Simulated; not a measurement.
# Ba6O18Mn3Br3, PBE: a self-consistent calculation at fixed positions

Program: an electronic-structure code (development build), plane waves with its own PAW datasets. The cell is a slab in vacuum. It was generated, and needn't be a real material.

## Input

Lengths are in Å, energies in eV and positions fractional. Keys for the starting density, mixing and convergence are left out.

```yaml
crystal:
  lattice:
    - [6.057487, 0.0, 0.0]
    - [2.982759, -5.1709, 0.0]
    - [0.0, 0.0, 21.735215]
  atoms:
    - { symbol: Ba, position: [0.439308, 0.465658, 0.137115] }
    - { symbol: Ba, position: [0.776899, 0.753336, 0.366949] }
    - { symbol: Ba, position: [0.089842, 0.061113, 0.588007] }
    - { symbol: Ba, position: [0.788474, 0.795953, 0.028759] }
    - { symbol: Ba, position: [0.113359, 0.10861, 0.253832] }
    - { symbol: Ba, position: [0.42875, 0.40749, 0.477847] }
    - { symbol: O, position: [0.446286, 0.941803, 0.141069] }
    - { symbol: O, position: [0.791871, 0.265847, 0.364065] }
    - { symbol: O, position: [0.101179, 0.578776, 0.584459] }
    - { symbol: O, position: [0.960156, 0.434854, 0.140416] }
    - { symbol: O, position: [0.277453, 0.752922, 0.364136] }
    - { symbol: O, position: [0.606602, 0.067342, 0.588326] }
    - { symbol: O, position: [0.789949, 0.301219, 0.027576] }
    - { symbol: O, position: [0.11941, 0.601879, 0.252888] }
    - { symbol: O, position: [0.441548, 0.915145, 0.477145] }
    - { symbol: O, position: [0.293531, 0.793461, 0.026053] }
    - { symbol: O, position: [0.604164, 0.098036, 0.249503] }
    - { symbol: O, position: [0.939077, 0.414623, 0.475623] }
    - { symbol: O, position: [0.283226, 0.296682, 0.025946] }
    - { symbol: O, position: [0.61823, 0.605938, 0.251105] }
    - { symbol: O, position: [0.938593, 0.902001, 0.477745] }
    - { symbol: O, position: [0.97194, 0.941335, 0.140441] }
    - { symbol: O, position: [0.279797, 0.268243, 0.364891] }
    - { symbol: O, position: [0.610202, 0.553717, 0.58821] }
    - { symbol: Mn, position: [0.11706, 0.127752, 0.081134] }
    - { symbol: Mn, position: [0.440907, 0.428057, 0.31091] }
    - { symbol: Mn, position: [0.778898, 0.727919, 0.533375] }
    - { symbol: Br, position: [0.792198, 0.758271, 0.195703] }
    - { symbol: Br, position: [0.097862, 0.109069, 0.419662] }
    - { symbol: Br, position: [0.436716, 0.38815, 0.643715] }
kpoints:
  mp_grid: { grid: [4, 4, 1], shift: [0.5, 0.0, 0.0] }
magnetization:
  spin_polarized: false
scf:
  occupations: { method: methfessel_paxton, width: 0.0155 }
  lower_state_search: "off"
hamiltonian:
  pseudopotentials: { kind: paw }
  xc: pbe
basis:
  ecutwfc: 420
```

## Result

- Free energy: -65945.2329 eV per cell, -2198.1744 eV per atom (its zero depends on the PAW datasets)
- Energy extrapolated to zero smearing: -65945.2325 eV per cell
- Valence electrons: 234
- k-points at the start of the run: 8
- Spin: not polarised

Electrons near each atom are the smooth valence density's integral over a sphere (radii in Å: Ba 1.40, O 0.95, Mn 1.40, Br 1.40). The spheres may overlap, only waves up to 11 Å⁻¹ are summed, and the values aren't ionic charges.

| Atom | Electrons |
|---|---|
| Ba 1 | 7.33 |
| Ba 2 | 7.33 |
| Ba 3 | 7.31 |
| Ba 4 | 7.29 |
| Ba 5 | 7.33 |
| Ba 6 | 7.34 |
| O 7 | 5.50 |
| O 8 | 5.54 |
| O 9 | 5.49 |
| O 10 | 5.55 |
| O 11 | 5.51 |
| O 12 | 5.48 |
| O 13 | 5.38 |
| O 14 | 5.52 |
| O 15 | 5.50 |
| O 16 | 5.37 |
| O 17 | 5.50 |
| O 18 | 5.57 |
| O 19 | 5.38 |
| O 20 | 5.51 |
| O 21 | 5.50 |
| O 22 | 5.50 |
| O 23 | 5.54 |
| O 24 | 5.46 |
| Mn 25 | 14.37 |
| Mn 26 | 14.34 |
| Mn 27 | 14.43 |
| Br 28 | 6.06 |
| Br 29 | 6.15 |
| Br 30 | 6.05 |

Long-wave Fourier components of the smooth valence density, as its integral over the cell times exp(-iG·r), in electrons:

| h k l | d, Å | Re | Im |
|---|---|---|---|
| 0 0 1 | 21.735 | -39.7 | -86.2 |
| 0 0 2 | 10.868 | 35.6 | -37.4 |
| 0 0 3 | 7.245 | 2.86 | 0.56 |
| 0 0 4 | 5.434 | 0.73 | -42.2 |
| 1 0 0 | 5.247 | 1.73 | -2.35 |
| 1 1 0 | 5.207 | -4.46 | -1.65 |
| 0 1 0 | 5.171 | -5.56 | -2.41 |
| 1 0 1 | 5.101 | 0.82 | -13.2 |
| 1 0 -1 | 5.101 | 17.6 | -13.5 |
| 1 1 1 | 5.063 | 2.25 | -19.0 |
| 1 1 -1 | 5.063 | 8.87 | -10.9 |
| 0 1 1 | 5.030 | 6.83 | -9.06 |
| 0 1 -1 | 5.030 | 18.7 | -13.6 |
| 1 0 2 | 4.725 | 20.4 | -3.49 |

This state isn't known to be the ground state.
